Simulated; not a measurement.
# Lu4Sn4Pt4, r2SCAN: a self-consistent calculation at fixed positions

Program: an electronic-structure code (development build), plane waves with its own PAW datasets. The cell is a known structure type with other elements put in, at an estimated volume. It was generated, and needn't be a real material.

## Input

Lengths are in Å, energies in eV and positions fractional. Keys for the starting density, mixing and convergence are left out.

```yaml
crystal:
  lattice:
    - [6.930906, 0.0, 0.0]
    - [0.0, 4.147901, 0.0]
    - [0.0, 0.0, 8.516289]
  atoms:
    - { symbol: Lu, position: [0.03837, 0.25, 0.82488] }
    - { symbol: Lu, position: [0.46163, 0.75, 0.32488] }
    - { symbol: Lu, position: [0.53837, 0.25, 0.67512] }
    - { symbol: Lu, position: [0.96163, 0.75, 0.17512] }
    - { symbol: Sn, position: [0.14215, 0.25, 0.44103] }
    - { symbol: Sn, position: [0.35785, 0.75, 0.94103] }
    - { symbol: Sn, position: [0.64215, 0.25, 0.05897] }
    - { symbol: Sn, position: [0.85785, 0.75, 0.55897] }
    - { symbol: Pt, position: [0.74589, 0.25, 0.36541] }
    - { symbol: Pt, position: [0.75411, 0.75, 0.86541] }
    - { symbol: Pt, position: [0.24589, 0.25, 0.13459] }
    - { symbol: Pt, position: [0.25411, 0.75, 0.63459] }
kpoints:
  mp_grid: { grid: [3, 4, 2], shift: [0.0, 0.5, 0.0] }
magnetization:
  spin_polarized: false
scf:
  occupations: { method: fermi_dirac }
  lower_state_search: "off"
hamiltonian:
  pseudopotentials: { kind: paw }
  xc: r2scan
basis:
  ecutwfc: 500
```

## Result

- Free energy: -133288.6988 eV per cell, -11107.3916 eV per atom (its zero depends on the PAW datasets)
- Energy extrapolated to zero smearing: -133288.5924 eV per cell
- Valence electrons: 228
- k-points at the start of the run: 8
- Spin: not polarised

Electrons near each atom are the smooth valence density's integral over a sphere (radii in Å: Lu 1.40, Sn 1.40, Pt 1.40). The spheres may overlap, only waves up to 11 Å⁻¹ are summed, and the values aren't ionic charges.

| Atom | Electrons |
|---|---|
| Lu 1 | 22.88 |
| Lu 2 | 22.88 |
| Lu 3 | 22.88 |
| Lu 4 | 22.88 |
| Sn 5 | 12.45 |
| Sn 6 | 12.45 |
| Sn 7 | 12.45 |
| Sn 8 | 12.45 |
| Pt 9 | 17.21 |
| Pt 10 | 17.21 |
| Pt 11 | 17.21 |
| Pt 12 | 17.21 |

Long-wave Fourier components of the smooth valence density, as the integral over the cell of the density times exp(-iG·r), in electrons:

| h k l | d, Å | Re | Im |
|---|---|---|---|
| 1 0 1 | 5.376 | 12.5 | 0.00 |
| 1 0 -1 | 5.376 | 12.5 | 0.00 |
| 0 0 2 | 4.258 | -23.7 | 0.00 |
| 0 1 1 | 3.729 | 15.6 | 0.00 |
| 0 1 -1 | 3.729 | -15.6 | 0.00 |
| 1 0 2 | 3.628 | -16.0 | 0.00 |
| 1 0 -2 | 3.628 | 16.0 | 0.00 |
| 2 0 0 | 3.466 | 8.70 | 0.00 |
| 1 1 1 | 3.284 | -13.6 | 0.00 |
| 1 1 -1 | 3.284 | -13.6 | 0.00 |
| 1 -1 1 | 3.284 | 13.6 | 0.00 |
| 1 -1 -1 | 3.284 | 13.6 | 0.00 |
| 2 0 1 | 3.210 | 15.5 | 0.00 |
| 2 0 -1 | 3.210 | -15.5 | 0.00 |

This state isn't known to be the ground state.
